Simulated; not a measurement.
# F12Br4, a composed functional: a self-consistent calculation at fixed positions

Program: an electronic-structure code (development build), plane waves with its own PAW datasets. The cell is a slab in vacuum. It was generated, and needn't be a real material.

## Input

Lengths are in Å, energies in eV and positions fractional. Keys for the starting density, mixing and convergence are left out.

```yaml
crystal:
  lattice:
    - [4.543539, 0.0, 0.0]
    - [-1.444518, -4.271194, 0.0]
    - [0.0, 0.0, 22.290243]
  atoms:
    - { symbol: F, position: [0.883025, 0.125367, 0.052698] }
    - { symbol: F, position: [0.878564, 0.14475, 0.345925] }
    - { symbol: F, position: [0.119868, 0.897993, 0.198671] }
    - { symbol: F, position: [0.109694, 0.910319, 0.495439] }
    - { symbol: F, position: [0.429975, 0.57648, 0.273827] }
    - { symbol: F, position: [0.42709, 0.569994, 0.572817] }
    - { symbol: F, position: [0.559661, 0.445097, 0.12056] }
    - { symbol: F, position: [0.567776, 0.460823, 0.425553] }
    - { symbol: F, position: [0.755637, 0.229475, 0.249401] }
    - { symbol: F, position: [0.757418, 0.263395, 0.542088] }
    - { symbol: F, position: [0.244757, 0.742369, 0.100965] }
    - { symbol: F, position: [0.2298, 0.764381, 0.398184] }
    - { symbol: Br, position: [0.657239, 0.365881, 0.023358] }
    - { symbol: Br, position: [0.667578, 0.368245, 0.314754] }
    - { symbol: Br, position: [0.331652, 0.655817, 0.170065] }
    - { symbol: Br, position: [0.325771, 0.66676, 0.462671] }
kpoints:
  mp_grid: { grid: [4, 4, 1], shift: [0.5, 0.0, 0.0] }
magnetization:
  spin_polarized: false
scf:
  occupations: { method: fermi_dirac }
  lower_state_search: "off"
hamiltonian:
  pseudopotentials: { kind: paw }
  xc: { exchange: b88, correlation: lyp }
basis:
  ecutwfc: 420
```

## Result

- Free energy: -20882.3658 eV per cell, -1305.1479 eV per atom (its zero depends on the PAW datasets)
- Energy extrapolated to zero smearing: -20882.1729 eV per cell
- Valence electrons: 112
- k-points at the start of the run: 8
- Spin: not polarised

Electrons near each atom are the smooth valence density's integral over a sphere (radii in Å: F 0.96, Br 1.40). The spheres may overlap, only waves up to 11 Å⁻¹ are summed, and the values aren't ionic charges.

| Atom | Electrons |
|---|---|
| F 1 | 6.60 |
| F 2 | 6.73 |
| F 3 | 6.69 |
| F 4 | 6.63 |
| F 5 | 6.69 |
| F 6 | 6.35 |
| F 7 | 6.67 |
| F 8 | 6.69 |
| F 9 | 6.74 |
| F 10 | 6.34 |
| F 11 | 6.76 |
| F 12 | 6.82 |
| Br 13 | 6.04 |
| Br 14 | 7.28 |
| Br 15 | 7.11 |
| Br 16 | 7.36 |

Long-wave Fourier components of the smooth valence density, as its integral over the cell times exp(-iG·r), in electrons:

| h k l | d, Å | Re | Im |
|---|---|---|---|
| 0 0 1 | 22.290 | -16.6 | -54.7 |
| 0 0 2 | 11.145 | 13.5 | -9.79 |
| 0 0 3 | 7.430 | -10.0 | -8.01 |
| 0 0 4 | 5.573 | 3.99 | -13.2 |
| 0 0 5 | 4.458 | -3.15 | -2.35 |
| 1 0 0 | 4.304 | -10.9 | -0.17 |
| 0 1 0 | 4.271 | -13.8 | 0.23 |
| 1 0 1 | 4.226 | 2.75 | 7.76 |
| 1 0 -1 | 4.226 | 4.53 | 0.52 |
| 0 1 1 | 4.195 | 5.24 | 0.34 |
| 0 1 -1 | 4.195 | 3.10 | -8.65 |
| 1 0 2 | 4.015 | -4.03 | 2.44 |
| 1 0 -2 | 4.015 | 4.98 | -4.18 |
| 0 1 2 | 3.988 | 2.34 | 3.87 |

This state isn't known to be the ground state.
